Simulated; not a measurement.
# MnSb, HSE06: a self-consistent calculation at fixed positions

Program: an electronic-structure code (development build), plane waves with its own PAW datasets. The cell is a known structure type with other elements put in, at an estimated volume. It was generated, and needn't be a real material.

## Input

Lengths are in Å, energies in eV and positions fractional. Keys for the starting density, mixing and convergence are left out.

```yaml
crystal:
  lattice:
    - [3.404209, 0.0, 0.0]
    - [0.0, 3.404209, 0.0]
    - [0.0, 0.0, 3.404209]
  atoms:
    - { symbol: Mn, position: [0.0, 0.0, 0.0] }
    - { symbol: Sb, position: [0.5, 0.5, 0.5] }
kpoints:
  mp_grid: { grid: [3, 3, 3], shift: [0, 0, 0] }
magnetization:
  spin_polarized: false
scf:
  occupations: { method: gaussian, width: 0.0166 }
hamiltonian:
  pseudopotentials: { kind: paw }
  xc: hse06
basis:
  ecutwfc: 420
```

## Result

The hybrid ran on the mesh above. Its free energy and density were then corrected to a 5×5×5 mesh, by adding the change that a PBE run showed between the two meshes.

- Free energy: -10383.0664 eV per cell, -5191.5332 eV per atom (its zero depends on the PAW datasets)
- Valence electrons: 30
- k-points at the start of the run: 4
- Spin: not polarised

Electrons near each atom are the smooth valence density's integral over a sphere (radii in Å: Mn 1.40, Sb 1.40). The spheres may overlap, only waves up to 11 Å⁻¹ are summed, and the values aren't ionic charges.

| Atom | Electrons |
|---|---|
| Mn 1 | 14.21 |
| Sb 2 | 13.00 |

Long-wave Fourier components of the smooth valence density, as its integral over the cell times exp(-iG·r), in electrons:

| h k l | d, Å | Re | Im |
|---|---|---|---|
| 0 0 1 | 3.404 | 1.45 | 0.00 |
| 0 1 0 | 3.404 | 1.45 | 0.00 |
| 1 0 0 | 3.404 | 1.45 | 0.00 |
| 0 1 1 | 2.407 | 16.1 | 0.00 |
| 0 1 -1 | 2.407 | 16.1 | 0.00 |
| 1 0 1 | 2.407 | 16.1 | 0.00 |
| 1 0 -1 | 2.407 | 16.1 | 0.00 |
| 1 1 0 | 2.407 | 16.1 | 0.00 |
| 1 -1 0 | 2.407 | 16.1 | 0.00 |
| 1 1 1 | 1.965 | 1.69 | 0.00 |
| 1 1 -1 | 1.965 | 1.69 | 0.00 |
| 1 -1 1 | 1.965 | 1.69 | 0.00 |
| 1 -1 -1 | 1.965 | 1.69 | 0.00 |
| 0 0 2 | 1.702 | 10.9 | 0.00 |

A later search on this cell and these settings reached a state 150 meV per atom lower, so the state above isn't the ground state.
